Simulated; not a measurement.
# Nb4Ca2O8, r2SCAN: a self-consistent calculation at fixed positions

Program: an electronic-structure code (development build), plane waves with its own PAW datasets. The cell is a known structure type with other elements put in, at an estimated volume. It was generated, and needn't be a real material.

## Input

Lengths are in Å, energies in eV and positions fractional. Keys for the starting density, mixing and convergence are left out.

```yaml
crystal:
  lattice:
    - [0.0, 0.0, 3.202892]
    - [0.0, -10.18879, 0.0]
    - [4.967239, 0.0, 1.601446]
  atoms:
    - { symbol: Nb, position: [0.874, 0.935, 0.252] }
    - { symbol: Nb, position: [0.126, 0.065, 0.748] }
    - { symbol: Nb, position: [0.874, 0.565, 0.252] }
    - { symbol: Nb, position: [0.126, 0.435, 0.748] }
    - { symbol: Ca, position: [0.616, 0.75, 0.768] }
    - { symbol: Ca, position: [0.384, 0.25, 0.232] }
    - { symbol: O, position: [0.5, 0.0, 0.0] }
    - { symbol: O, position: [0.5, 0.5, 0.0] }
    - { symbol: O, position: [0.94, 0.75, 0.12] }
    - { symbol: O, position: [0.06, 0.25, 0.88] }
    - { symbol: O, position: [0.764, 0.1, 0.472] }
    - { symbol: O, position: [0.236, 0.9, 0.528] }
    - { symbol: O, position: [0.764, 0.4, 0.472] }
    - { symbol: O, position: [0.236, 0.6, 0.528] }
kpoints:
  mp_grid: { grid: [6, 2, 4], shift: [0.5, 0.5, 0.5] }
magnetization:
  spin_polarized: false
scf:
  occupations: { method: fermi_dirac, width: 0.0392 }
  lower_state_search: "off"
hamiltonian:
  pseudopotentials: { kind: paw }
  xc: r2scan
basis:
  ecutwfc: 500
```

## Result

- Free energy: -26461.1763 eV per cell, -1890.0840 eV per atom (its zero depends on the PAW datasets)
- Energy extrapolated to zero smearing: -26461.1505 eV per cell
- Valence electrons: 120
- k-points at the start of the run: 12
- Spin: not polarised

Electrons near each atom are the smooth valence density's integral over a sphere (radii in Å: Nb 1.40, Ca 1.40, O 0.95). The spheres may overlap, only waves up to 11 Å⁻¹ are summed, and the values aren't ionic charges.

| Atom | Electrons |
|---|---|
| Nb 1 | 11.89 |
| Nb 2 | 11.89 |
| Nb 3 | 11.89 |
| Nb 4 | 11.89 |
| Ca 5 | 8.55 |
| Ca 6 | 8.55 |
| O 7 | 5.82 |
| O 8 | 5.82 |
| O 9 | 5.82 |
| O 10 | 5.82 |
| O 11 | 5.85 |
| O 12 | 5.85 |
| O 13 | 5.85 |
| O 14 | 5.85 |

Long-wave Fourier components of the smooth valence density, as its integral over the cell times exp(-iG·r), in electrons:

| h k l | d, Å | Re | Im |
|---|---|---|---|
| 0 2 0 | 5.094 | 18.6 | 0.00 |
| 0 0 1 | 4.967 | -1.23 | 0.00 |
| 0 1 1 | 4.465 | 5.42 | 0.00 |
| 0 1 -1 | 4.465 | -5.42 | 0.00 |
| 0 2 1 | 3.557 | -4.89 | 0.00 |
| 0 2 -1 | 3.557 | -4.89 | 0.00 |
| 1 0 0 | 3.048 | 12.2 | 0.00 |
| 1 0 1 | 3.048 | 12.2 | 0.00 |
| 1 1 0 | 2.921 | -7.51 | 0.00 |
| 1 1 1 | 2.921 | 7.51 | 0.00 |
| 1 -1 0 | 2.921 | 7.51 | 0.00 |
| 1 -1 1 | 2.921 | -7.51 | 0.00 |
| 0 3 1 | 2.804 | 25.3 | 0.00 |
| 0 3 -1 | 2.804 | -25.3 | 0.00 |

This state isn't known to be the ground state.
